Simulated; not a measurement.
# Y3Ag3Mg3, r2SCAN: a self-consistent calculation at fixed positions

Program: an electronic-structure code (development build), plane waves with its own PAW datasets. The cell is a slab in vacuum. It was generated, and needn't be a real material.

## Input

Lengths are in Å, energies in eV and positions fractional. Keys for the starting density, mixing and convergence are left out.

```yaml
crystal:
  lattice:
    - [8.952838, 0.0, 0.0]
    - [1.201764, 8.349355, 0.0]
    - [0.0, 0.0, 18.64918611]
  atoms:
    - { symbol: "Y", position: [0.480109, 0.51791, 0.49377929] }
    - { symbol: "Y", position: [0.241356, 0.13842, 0.52912243] }
    - { symbol: "Y", position: [0.812902, 0.783612, 0.51981683] }
    - { symbol: Ag, position: [0.15236, 0.505439, 0.54421604] }
    - { symbol: Ag, position: [0.47204, 0.873151, 0.53266973] }
    - { symbol: Ag, position: [0.977481, 0.050632, 0.45578397] }
    - { symbol: Mg, position: [0.201255, 0.819237, 0.46648637] }
    - { symbol: Mg, position: [0.63629, 0.113012, 0.49865063] }
    - { symbol: Mg, position: [0.881984, 0.376975, 0.4913052] }
kpoints:
  mp_grid: { grid: [2, 2, 1], shift: [0.5, 0.5, 0.0] }
magnetization:
  spin_polarized: false
scf:
  occupations: { method: fermi_dirac }
  lower_state_search: "off"
hamiltonian:
  pseudopotentials: { kind: paw }
  xc: r2scan
efield:
  axis: 3
  dipole_correction: true
  amplitude: 0.067
basis:
  ecutwfc: 500
```

## Result

- Free energy: -40162.1349 eV per cell, -4462.4594 eV per atom (its zero depends on the PAW datasets)
- Energy extrapolated to zero smearing: -40161.9482 eV per cell
- Valence electrons: 120
- k-points at the start of the run: 2
- Spin: not polarised

Electrons near each atom are the smooth valence density's integral over a sphere (radii in Å: Y 1.40, Ag 1.40, Mg 1.40). The spheres may overlap, only waves up to 11 Å⁻¹ are summed, and the values aren't ionic charges.

| Atom | Electrons |
|---|---|
| Y 1 | 8.62 |
| Y 2 | 8.72 |
| Y 3 | 8.66 |
| Ag 4 | 17.99 |
| Ag 5 | 18.13 |
| Ag 6 | 18.10 |
| Mg 7 | 8.91 |
| Mg 8 | 8.84 |
| Mg 9 | 8.76 |

Long-wave Fourier components of the smooth valence density, as the integral over the cell of the density times exp(-iG·r), in electrons:

| h k l | d, Å | Re | Im |
|---|---|---|---|
| 0 0 1 | 18.649 | -116 | 3.95 |
| 0 0 2 | 9.325 | 104 | -7.32 |
| 1 0 0 | 8.861 | 8.65 | -12.9 |
| 0 1 0 | 8.349 | 14.8 | 6.86 |
| 1 0 1 | 8.004 | -3.33 | 6.16 |
| 1 0 -1 | 8.004 | -12.3 | 17.6 |
| 0 1 1 | 7.620 | -17.0 | -12.4 |
| 0 1 -1 | 7.620 | -11.4 | -0.61 |
| 1 1 0 | 6.561 | 1.27 | -5.02 |
| 1 0 2 | 6.423 | -2.79 | 1.62 |
| 1 0 -2 | 6.423 | 13.9 | -19.9 |
| 0 1 2 | 6.220 | 17.8 | 16.5 |
| 0 1 -2 | 6.220 | 7.36 | -5.30 |
| 0 0 3 | 6.216 | -86.8 | 9.71 |

This state isn't known to be the ground state.
